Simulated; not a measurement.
# Se4KIn2, Hartree-Fock: a self-consistent calculation at fixed positions

Program: an electronic-structure code (development build), plane waves with its own PAW datasets. The cell is a known structure type with other elements put in, at an estimated volume. It was generated, and needn't be a real material.

## Input

Lengths are in Å, energies in eV and positions fractional. Keys for the starting density, mixing and convergence are left out.

```yaml
crystal:
  lattice:
    - [0.0, 5.956194, 0.0]
    - [5.956194, 0.0, 0.0]
    - [2.978097, 2.978097, -6.096729]
  atoms:
    - { symbol: Se, position: [0.367, 0.407, 0.726] }
    - { symbol: Se, position: [0.593, 0.093, 0.274] }
    - { symbol: Se, position: [0.907, 0.867, 0.726] }
    - { symbol: Se, position: [0.133, 0.633, 0.274] }
    - { symbol: K, position: [0.0, 0.0, 0.0] }
    - { symbol: In, position: [0.75, 0.25, 0.5] }
    - { symbol: In, position: [0.5, 0.5, 0.0] }
kpoints:
  mp_grid: { grid: [2, 2, 2], shift: [0, 0, 0] }
magnetization:
  spin_polarized: false
scf:
  occupations: { method: gaussian, width: 0.0374 }
hamiltonian:
  pseudopotentials: { kind: paw }
  xc: hf
basis:
  ecutwfc: 420
```

## Result

The hybrid ran on the mesh above. Its free energy and density were then corrected to a 4×4×3 mesh, by adding the change that a PBE run showed between the two meshes.

- Free energy: -34320.4638 eV per cell, -4902.9234 eV per atom (its zero depends on the PAW datasets)
- Valence electrons: 99
- k-points at the start of the run: 4
- Spin: not polarised

Electrons near each atom are the smooth valence density's integral over a sphere (radii in Å: Se 1.40, K 1.40, In 1.40). The spheres may overlap, only waves up to 11 Å⁻¹ are summed, and the values aren't ionic charges.

| Atom | Electrons |
|---|---|
| Se 1 | 14.99 |
| Se 2 | 14.99 |
| Se 3 | 14.99 |
| Se 4 | 14.99 |
| K 5 | 8.12 |
| In 6 | 11.28 |
| In 7 | 11.23 |

Long-wave Fourier components of the smooth valence density, as its integral over the cell times exp(-iG·r), in electrons:

| h k l | d, Å | Re | Im |
|---|---|---|---|
| 0 0 1 | 6.097 | -1.26 | 0.00 |
| 0 1 0 | 5.352 | -3.25 | -5.07 |
| 0 1 1 | 5.352 | -3.25 | 5.07 |
| 1 0 0 | 5.352 | -3.25 | 5.07 |
| 1 0 1 | 5.352 | -3.25 | -5.07 |
| 1 1 1 | 4.212 | 5.68 | 0.00 |
| 1 -1 0 | 4.212 | 5.68 | 0.00 |
| 1 1 0 | 3.465 | 22.5 | 46.4 |
| 1 1 2 | 3.465 | 22.5 | -46.4 |
| 1 -1 1 | 3.465 | 22.5 | 46.4 |
| 1 -1 -1 | 3.465 | 22.5 | -46.3 |
| 0 1 2 | 3.357 | -2.49 | -11.2 |
| 0 1 -1 | 3.357 | -2.49 | 11.2 |
| 1 0 2 | 3.357 | -2.49 | 11.2 |

This state isn't known to be the ground state.
